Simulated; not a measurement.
# LuN, r2SCAN: a self-consistent calculation at fixed positions

Program: an electronic-structure code (development build), plane waves with its own PAW datasets. The cell is a known structure type with other elements put in, at an estimated volume, with no exact symmetry. It was generated, and needn't be a real material.

## Input

Lengths are in Å, energies in eV and positions fractional. Keys for the starting density, mixing and convergence are left out.

```yaml
crystal:
  lattice:
    - [-0.0032884, 2.34043472, 2.34663585]
    - [2.33386489, -0.00151067, 2.34485812]
    - [2.3309412, 2.3357333, 0.00141302]
  atoms:
    - { symbol: Lu, position: [0.036315, 0.941681, 0.982332] }
    - { symbol: "N", position: [0.474782, 0.51916, 0.491108] }
kpoints:
  mp_grid: { grid: [7, 7, 7], shift: [0.5, 0.0, 0.0] }
magnetization:
  spin_polarized: false
scf:
  occupations: { method: methfessel_paxton, width: 0.1573 }
  lower_state_search: "off"
hamiltonian:
  pseudopotentials: { kind: paw }
  xc: r2scan
basis:
  ecutwfc: 500
```

## Result

- Free energy: -15132.5178 eV per cell, -7566.2589 eV per atom (its zero depends on the PAW datasets)
- Energy extrapolated to zero smearing: -15132.5178 eV per cell
- Valence electrons: 30
- k-points at the start of the run: 172
- Spin: not polarised

Electrons near each atom are the smooth valence density's integral over a sphere (radii in Å: Lu 1.40, N 1.02). The spheres may overlap, only waves up to 11 Å⁻¹ are summed, and the values aren't ionic charges.

| Atom | Electrons |
|---|---|
| Lu 1 | 23.27 |
| N 2 | 5.01 |

Long-wave Fourier components of the smooth valence density, as the integral over the cell of the density times exp(-iG·r), in electrons:

| h k l | d, Å | Re | Im |
|---|---|---|---|
| 1 0 0 | 2.705 | 12.6 | -4.18 |
| 0 1 0 | 2.702 | 11.9 | 6.19 |
| 1 1 1 | 2.700 | 12.4 | 3.68 |
| 0 0 1 | 2.698 | 12.8 | 1.61 |
| 1 1 0 | 2.345 | 17.2 | 2.11 |
| 1 0 1 | 2.339 | 17.1 | -1.09 |
| 0 1 1 | 2.334 | 15.6 | 6.44 |
| 2 1 1 | 1.657 | 11.3 | 0.55 |
| 0 1 -1 | 1.655 | 11.0 | 2.27 |
| 1 0 -1 | 1.654 | 10.7 | -3.16 |
| 1 -1 0 | 1.654 | 9.53 | -5.18 |
| 1 2 1 | 1.654 | 9.46 | 5.69 |
| 1 1 2 | 1.650 | 10.6 | 3.68 |
| 2 1 0 | 1.414 | 6.89 | -0.83 |

This state isn't known to be the ground state.
